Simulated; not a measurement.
# EuGe2Co2, r2SCAN: a self-consistent calculation at fixed positions

Program: an electronic-structure code (development build), plane waves with its own PAW datasets. The cell is a known structure type with other elements put in, then strained and with its atoms displaced. It was generated, and needn't be a real material.

## Input

Lengths are in Å, energies in eV and positions fractional. Keys for the starting density, mixing and convergence are left out.

```yaml
crystal:
  lattice:
    - [0.021339, 4.02327, 0.043246]
    - [4.135831, 0.021339, -0.090092]
    - [2.192915, 1.967424, -5.148229]
  atoms:
    - { symbol: Eu, position: [0.987302, 0.987041, 0.999602] }
    - { symbol: Ge, position: [0.355905, 0.406384, 0.260534] }
    - { symbol: Ge, position: [0.634988, 0.612831, 0.752948] }
    - { symbol: Co, position: [0.785352, 0.217245, 0.507812] }
    - { symbol: Co, position: [0.222493, 0.762739, 0.524927] }
kpoints:
  mp_grid: { grid: [5, 5, 4], shift: [0.0, 0.0, 0.5] }
magnetization:
  spin_polarized: false
scf:
  occupations: { method: fermi_dirac }
  lower_state_search: standard
hamiltonian:
  pseudopotentials: { kind: paw }
  xc: r2scan
basis:
  ecutwfc: 500
```

## Result

- Free energy: -27643.5441 eV per cell, -5528.7088 eV per atom (its zero depends on the PAW datasets)
- Energy extrapolated to zero smearing: -27643.4501 eV per cell
- Valence electrons: 79
- k-points at the start of the run: 50
- Spin: not polarised

Electrons near each atom are the smooth valence density's integral over a sphere (radii in Å: Eu 1.40, Ge 1.40, Co 1.39). The spheres may overlap, only waves up to 11 Å⁻¹ are summed, and the values aren't ionic charges.

| Atom | Electrons |
|---|---|
| Eu 1 | 14.70 |
| Ge 2 | 13.30 |
| Ge 3 | 13.36 |
| Co 4 | 16.88 |
| Co 5 | 16.84 |

Long-wave Fourier components of the smooth valence density, as its integral over the cell times exp(-iG·r), in electrons:

| h k l | d, Å | Re | Im |
|---|---|---|---|
| 0 0 1 | 5.120 | -17.4 | 3.19 |
| 0 1 1 | 3.893 | -6.73 | 2.54 |
| 0 1 0 | 3.775 | -1.91 | 2.24 |
| 1 0 0 | 3.772 | 3.04 | 0.39 |
| 1 0 1 | 3.716 | -8.95 | 1.68 |
| 1 1 1 | 2.899 | 3.23 | 1.72 |
| 1 -1 0 | 2.866 | 4.28 | 3.68 |
| 0 1 2 | 2.691 | 29.3 | -2.27 |
| 1 0 -1 | 2.631 | 16.5 | 1.19 |
| 0 1 -1 | 2.576 | 17.1 | 0.11 |
| 1 0 2 | 2.575 | 22.1 | -0.44 |
| 0 0 2 | 2.560 | 12.9 | -3.15 |
| 1 -1 -1 | 2.552 | 25.0 | -0.30 |
| 1 1 2 | 2.539 | 28.9 | -2.30 |

This state isn't known to be the ground state.
